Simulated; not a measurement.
# Cu4Pb2O4, HSE06: a self-consistent calculation at fixed positions

Program: an electronic-structure code (development build), plane waves with its own PAW datasets. The cell is strained, with displaced atoms. It was generated, and needn't be a real material.

## Input

Lengths are in Å, energies in eV and positions fractional. Keys for the starting density, mixing and convergence are left out.

```yaml
crystal:
  lattice:
    - [4.106669, 4.141155, 0.002547]
    - [4.110689, -4.145142, -0.003017]
    - [4.070606, -0.004945, -4.418831]
  atoms:
    - { symbol: Cu, position: [0.000326, 0.996786, 0.005095] }
    - { symbol: Cu, position: [0.999412, 0.004208, 0.49383] }
    - { symbol: Pb, position: [0.368644, 0.631144, 0.749094] }
    - { symbol: Pb, position: [0.620461, 0.37635, 0.251014] }
    - { symbol: O, position: [0.357646, 0.994599, 0.784784] }
    - { symbol: O, position: [0.007777, 0.641432, 0.714248] }
    - { symbol: O, position: [0.650196, 0.011226, 0.204421] }
    - { symbol: O, position: [0.987057, 0.35506, 0.294306] }
    - { symbol: Cu, position: [0.496603, 0.995726, 0.003899] }
    - { symbol: Cu, position: [0.99879, 0.50667, 0.49928] }
kpoints:
  mp_grid: { grid: [2, 2, 3], shift: [0, 0, 0] }
magnetization:
  spin_polarized: false
scf:
  occupations: { method: methfessel_paxton, width: 0.2067 }
hamiltonian:
  pseudopotentials: { kind: paw }
  xc: hse06
basis:
  ecutwfc: 420
```

## Result

The hybrid ran on the mesh above. Its free energy and density were then corrected to a 4×4×4 mesh, by adding the change that a PBE run showed between the two meshes.

- Free energy: -52582.6097 eV per cell, -5258.2610 eV per atom (its zero depends on the PAW datasets)
- Valence electrons: 128
- k-points at the start of the run: 8
- Spin: not polarised

Electrons near each atom are the smooth valence density's integral over a sphere (radii in Å: Cu 1.40, Pb 1.40, O 0.95). The spheres may overlap, only waves up to 11 Å⁻¹ are summed, and the values aren't ionic charges.

| Atom | Electrons |
|---|---|
| Cu 1 | 18.99 |
| Cu 2 | 18.92 |
| Pb 3 | 11.95 |
| Pb 4 | 11.90 |
| O 5 | 5.74 |
| O 6 | 5.74 |
| O 7 | 5.74 |
| O 8 | 5.74 |
| Cu 9 | 19.02 |
| Cu 10 | 19.06 |

Long-wave Fourier components of the smooth valence density, as the integral over the cell of the density times exp(-iG·r), in electrons:

| h k l | d, Å | Re | Im |
|---|---|---|---|
| 1 0 0 | 4.883 | 23.3 | -0.38 |
| 0 1 0 | 4.882 | 23.2 | 1.13 |
| 0 1 1 | 4.859 | 14.5 | -0.52 |
| 1 0 1 | 4.852 | -14.1 | -0.87 |
| 0 0 1 | 4.419 | -0.11 | -1.50 |
| 1 -1 0 | 4.143 | -14.0 | -0.58 |
| 1 1 1 | 4.109 | 0.11 | -1.42 |
| 1 -1 -1 | 3.024 | 1.94 | 1.68 |
| 1 1 0 | 3.022 | 4.89 | -0.03 |
| 1 -1 1 | 3.020 | -1.85 | -1.46 |
| 1 1 2 | 2.996 | 0.93 | 0.35 |
| 0 2 1 | 2.919 | 24.7 | 1.16 |
| 2 0 1 | 2.916 | -24.4 | -2.05 |
| 1 0 -1 | 2.637 | -46.4 | 0.25 |

This state isn't known to be the ground state.
